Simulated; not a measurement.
# WOCl4, a composed functional: a self-consistent calculation at fixed positions

Program: an electronic-structure code (development build), plane waves with its own PAW datasets. The cell matches entry 1537407 of the Crystallography Open Database, at 1.046 times its volume per atom.

## Input

Lengths are in Å, energies in eV and positions fractional. Keys for the starting density, mixing and convergence are left out.

```yaml
crystal:
  lattice:
    - [0.0, 0.0, 4.054756]
    - [4.303421, -4.303421, 2.027378]
    - [4.303421, 4.303421, -2.027378]
  atoms:
    - { symbol: W, position: [0.0, 0.0, 0.0], spin: 1.0 }
    - { symbol: O, position: [0.545, 0.0, 0.0], spin: 0.0 }
    - { symbol: Cl, position: [0.3373, 0.8085, 0.3253], spin: 0.0 }
    - { symbol: Cl, position: [0.1458, 0.6747, 0.8085], spin: 0.0 }
    - { symbol: Cl, position: [0.8205, 0.1915, 0.6747], spin: 0.0 }
    - { symbol: Cl, position: [0.012, 0.3253, 0.1915], spin: 0.0 }
kpoints:
  mp_grid: { grid: [3, 2, 2], shift: [0, 0, 0] }
magnetization:
  spin_polarized: true
scf:
  occupations: { method: fermi_dirac }
hamiltonian:
  pseudopotentials: { kind: paw }
  xc: { exchange: pbesol, correlation: pbesol, exx: { coeff: 0.367 } }
basis:
  ecutwfc: 420
```

## Result

The hybrid ran on the mesh above. Its free energy and density were then corrected to a 5×3×3 mesh, by adding the change that a PBEsol run showed between the two meshes.

- Free energy: -15153.8862 eV per cell, -2525.6477 eV per atom (its zero depends on the PAW datasets)
- Valence electrons: 48
- k-points at the start of the run: 8
- Spin: collinear, with every site's spin moment under 0.01 μB

Electrons near each atom are the smooth valence density's integral over a sphere (radii in Å: W 1.40, O 0.95, Cl 1.28). The spheres may overlap, only waves up to 11 Å⁻¹ are summed, and the values aren't ionic charges.

| Atom | Electrons |
|---|---|
| W 1 | 12.49 |
| O 2 | 5.70 |
| Cl 3 | 6.22 |
| Cl 4 | 6.22 |
| Cl 5 | 6.22 |
| Cl 6 | 6.22 |

Long-wave Fourier components of the smooth valence density, as its integral over the cell times exp(-iG·r), in electrons:

| h k l | d, Å | Re | Im |
|---|---|---|---|
| 0 0 1 | 6.086 | 15.8 | 0.00 |
| 0 1 0 | 6.086 | 15.8 | 0.00 |
| 0 1 1 | 4.303 | 11.4 | 0.00 |
| 0 1 -1 | 4.303 | 11.4 | 0.00 |
| 1 0 0 | 3.668 | 10.4 | -2.18 |
| 1 0 -1 | 3.668 | 10.4 | -2.19 |
| 1 1 0 | 3.668 | 10.4 | -2.18 |
| 1 1 -1 | 3.668 | 10.4 | -2.19 |
| 0 0 2 | 3.043 | 2.05 | 0.00 |
| 0 2 0 | 3.043 | 2.05 | 0.00 |
| 1 0 1 | 2.792 | 1.46 | 1.75 |
| 1 0 -2 | 2.792 | -6.93 | 6.25 |
| 1 1 1 | 2.792 | -6.93 | 6.25 |
| 1 1 -2 | 2.792 | 1.46 | 1.75 |

This state isn't known to be the ground state.
